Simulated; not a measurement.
# Pd3Y, PBEsol: a self-consistent calculation at fixed positions

Program: an electronic-structure code (development build), plane waves with its own PAW datasets. The cell is a known structure type with other elements put in, at an estimated volume. It was generated, and needn't be a real material.

## Input

Lengths are in Å, energies in eV and positions fractional. Keys for the starting density, mixing and convergence are left out.

```yaml
crystal:
  lattice:
    - [3.965665, 0.0, 0.0]
    - [0.0, 3.965665, 0.0]
    - [0.0, 0.0, 3.965665]
  atoms:
    - { symbol: Pd, position: [0.0, 0.5, 0.5] }
    - { symbol: Pd, position: [0.5, 0.0, 0.5] }
    - { symbol: Pd, position: [0.5, 0.5, 0.0] }
    - { symbol: "Y", position: [0.0, 0.0, 0.0] }
kpoints:
  mp_grid: { grid: [5, 5, 5], shift: [0.5, 0.5, 0.5] }
magnetization:
  spin_polarized: false
scf:
  occupations: { method: fermi_dirac, width: 0.1011 }
  lower_state_search: "off"
hamiltonian:
  pseudopotentials: { kind: paw }
  xc: pbesol
basis:
  ecutwfc: 420
```

## Result

- Free energy: -24518.3056 eV per cell, -6129.5764 eV per atom (its zero depends on the PAW datasets)
- Energy extrapolated to zero smearing: -24518.2667 eV per cell
- Valence electrons: 65
- k-points at the start of the run: 10
- Spin: not polarised

Electrons near each atom are the smooth valence density's integral over a sphere (radii in Å: Pd 1.40, Y 1.40). The spheres may overlap, only waves up to 11 Å⁻¹ are summed, and the values aren't ionic charges.

| Atom | Electrons |
|---|---|
| Pd 1 | 17.51 |
| Pd 2 | 17.51 |
| Pd 3 | 17.51 |
| Y 4 | 9.26 |

Long-wave Fourier components of the smooth valence density, as its integral over the cell times exp(-iG·r), in electrons:

| h k l | d, Å | Re | Im |
|---|---|---|---|
| 0 0 1 | 3.966 | -6.98 | 0.00 |
| 0 1 0 | 3.966 | -6.98 | 0.00 |
| 1 0 0 | 3.966 | -6.98 | 0.00 |
| 0 1 1 | 2.804 | -6.14 | 0.00 |
| 0 1 -1 | 2.804 | -6.14 | 0.00 |
| 1 0 1 | 2.804 | -6.14 | 0.00 |
| 1 0 -1 | 2.804 | -6.14 | 0.00 |
| 1 1 0 | 2.804 | -6.14 | 0.00 |
| 1 -1 0 | 2.804 | -6.14 | 0.00 |
| 1 1 1 | 2.290 | 30.2 | 0.00 |
| 1 1 -1 | 2.290 | 30.2 | 0.00 |
| 1 -1 1 | 2.290 | 30.2 | 0.00 |
| 1 -1 -1 | 2.290 | 30.2 | 0.00 |
| 0 0 2 | 1.983 | 24.6 | 0.00 |

This state isn't known to be the ground state.
